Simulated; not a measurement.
# Cd2Lu2, a composed functional: a self-consistent calculation at fixed positions

Program: an electronic-structure code (development build), plane waves with its own PAW datasets. The cell is disordered. It was generated, and needn't be a real material.

## Input

Lengths are in Å, energies in eV and positions fractional. Keys for the starting density, mixing and convergence are left out.

```yaml
crystal:
  lattice:
    - [4.273266, 0.239303, -0.016522]
    - [-0.104848, 4.706643, 0.916921]
    - [-0.726811, 0.088596, 4.689924]
  atoms:
    - { symbol: Cd, position: [0.299236, 0.270131, 0.297052] }
    - { symbol: Cd, position: [0.882622, 0.721241, 0.27343] }
    - { symbol: Lu, position: [0.418495, 0.592778, 0.746389] }
    - { symbol: Lu, position: [0.878886, 0.086601, 0.706122] }
kpoints:
  mp_grid: { grid: [4, 4, 4], shift: [0.0, 0.5, 0.5] }
magnetization:
  spin_polarized: false
scf:
  occupations: { method: cold, width: 0.0981 }
  lower_state_search: "off"
hamiltonian:
  pseudopotentials: { kind: paw }
  xc: { exchange: r2scan, correlation: pbe }
basis:
  ecutwfc: 500
```

## Result

- Free energy: -46017.6180 eV per cell, -11504.4045 eV per atom (its zero depends on the PAW datasets)
- Energy extrapolated to zero smearing: -46017.6174 eV per cell
- Valence electrons: 90
- k-points at the start of the run: 32
- Spin: not polarised

Electrons near each atom are the smooth valence density's integral over a sphere (radii in Å: Cd 1.40, Lu 1.40). The spheres may overlap, only waves up to 11 Å⁻¹ are summed, and the values aren't ionic charges.

| Atom | Electrons |
|---|---|
| Cd 1 | 18.98 |
| Cd 2 | 18.96 |
| Lu 3 | 22.94 |
| Lu 4 | 22.95 |

Long-wave Fourier components of the smooth valence density, as its integral over the cell times exp(-iG·r), in electrons:

| h k l | d, Å | Re | Im |
|---|---|---|---|
| 0 1 0 | 4.678 | -4.68 | 0.57 |
| 0 0 1 | 4.576 | -13.4 | 8.32 |
| 1 0 0 | 4.218 | 4.06 | -0.51 |
| 0 1 1 | 3.700 | -3.73 | 8.99 |
| 1 0 -1 | 3.396 | 3.19 | 8.99 |
| 1 1 0 | 3.243 | 11.1 | 17.2 |
| 1 -1 0 | 3.033 | 32.9 | 17.9 |
| 0 1 -1 | 2.964 | -2.21 | 0.38 |
| 1 -1 -1 | 2.901 | 37.6 | 4.94 |
| 1 0 1 | 2.873 | -9.31 | -9.20 |
| 1 1 1 | 2.676 | 10.2 | 47.6 |
| 1 1 -1 | 2.617 | -10.0 | -53.8 |
| 0 2 0 | 2.339 | -8.30 | -27.3 |
| 0 2 1 | 2.296 | 26.9 | 35.4 |

This state isn't known to be the ground state.
